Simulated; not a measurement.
# Hg2Nd2Cs2Se6, PBE: a self-consistent calculation at fixed positions

Program: an electronic-structure code (development build), plane waves with its own PAW datasets. The cell is disordered. It was generated, and needn't be a real material.

## Input

Lengths are in Å, energies in eV and positions fractional. Keys for the starting density, mixing and convergence are left out.

```yaml
crystal:
  lattice:
    - [6.467427, 0.311592, -0.848882]
    - [-0.363374, 8.4112, 1.067275]
    - [-0.87854, 0.052789, 7.515028]
  atoms:
    - { symbol: Hg, position: [0.617606, 0.872067, 0.090776] }
    - { symbol: Hg, position: [0.639771, 0.73377, 0.77634] }
    - { symbol: Nd, position: [0.235199, 0.207213, 0.515184] }
    - { symbol: Nd, position: [0.440219, 0.50956, 0.099638] }
    - { symbol: Cs, position: [0.809101, 0.345052, 0.756685] }
    - { symbol: Cs, position: [0.098731, 0.667297, 0.416066] }
    - { symbol: Se, position: [0.267735, 0.87889, 0.785866] }
    - { symbol: Se, position: [0.317896, 0.998067, 0.229041] }
    - { symbol: Se, position: [0.418927, 0.174215, 0.948034] }
    - { symbol: Se, position: [0.981065, 0.923727, 0.974274] }
    - { symbol: Se, position: [0.695684, 0.910081, 0.45874] }
    - { symbol: Se, position: [0.737253, 0.203662, 0.287436] }
kpoints:
  mp_grid: { grid: [3, 2, 3], shift: [0.5, 0.5, 0.0] }
magnetization:
  spin_polarized: false
scf:
  occupations: { method: fermi_dirac }
  lower_state_search: "off"
hamiltonian:
  pseudopotentials: { kind: paw }
  xc: pbe
basis:
  ecutwfc: 420
```

## Result

- Free energy: -86443.4331 eV per cell, -7203.6194 eV per atom (its zero depends on the PAW datasets)
- Energy extrapolated to zero smearing: -86442.6481 eV per cell
- Valence electrons: 182
- k-points at the start of the run: 9
- Spin: not polarised

Electrons near each atom are the smooth valence density's integral over a sphere (radii in Å: Hg 1.40, Nd 1.40, Cs 1.40, Se 1.40). The spheres may overlap, only waves up to 11 Å⁻¹ are summed, and the values aren't ionic charges.

| Atom | Electrons |
|---|---|
| Hg 1 | 18.67 |
| Hg 2 | 18.61 |
| Nd 3 | 11.45 |
| Nd 4 | 11.45 |
| Cs 5 | 6.69 |
| Cs 6 | 6.69 |
| Se 7 | 14.96 |
| Se 8 | 14.98 |
| Se 9 | 14.98 |
| Se 10 | 14.89 |
| Se 11 | 14.90 |
| Se 12 | 14.89 |

Long-wave Fourier components of the smooth valence density, as its integral over the cell times exp(-iG·r), in electrons:

| h k l | d, Å | Re | Im |
|---|---|---|---|
| 0 1 0 | 8.405 | 57.7 | 18.9 |
| 0 0 1 | 7.268 | 26.5 | -5.38 |
| 1 0 0 | 6.332 | -38.0 | 7.93 |
| 0 1 1 | 5.917 | -7.73 | 1.25 |
| 1 0 -1 | 5.484 | -24.3 | -9.39 |
| 0 1 -1 | 5.156 | 29.3 | 21.6 |
| 1 1 0 | 5.113 | -19.4 | -7.28 |
| 1 -1 0 | 5.003 | 8.39 | 0.93 |
| 1 -1 -1 | 4.782 | 3.63 | -28.7 |
| 1 1 -1 | 4.425 | -11.9 | 3.58 |
| 1 0 1 | 4.283 | -12.1 | 1.70 |
| 0 2 0 | 4.202 | -11.2 | 24.8 |
| 1 1 1 | 3.975 | 27.8 | -3.82 |
| 0 2 1 | 3.877 | 3.18 | -11.3 |

This state isn't known to be the ground state.
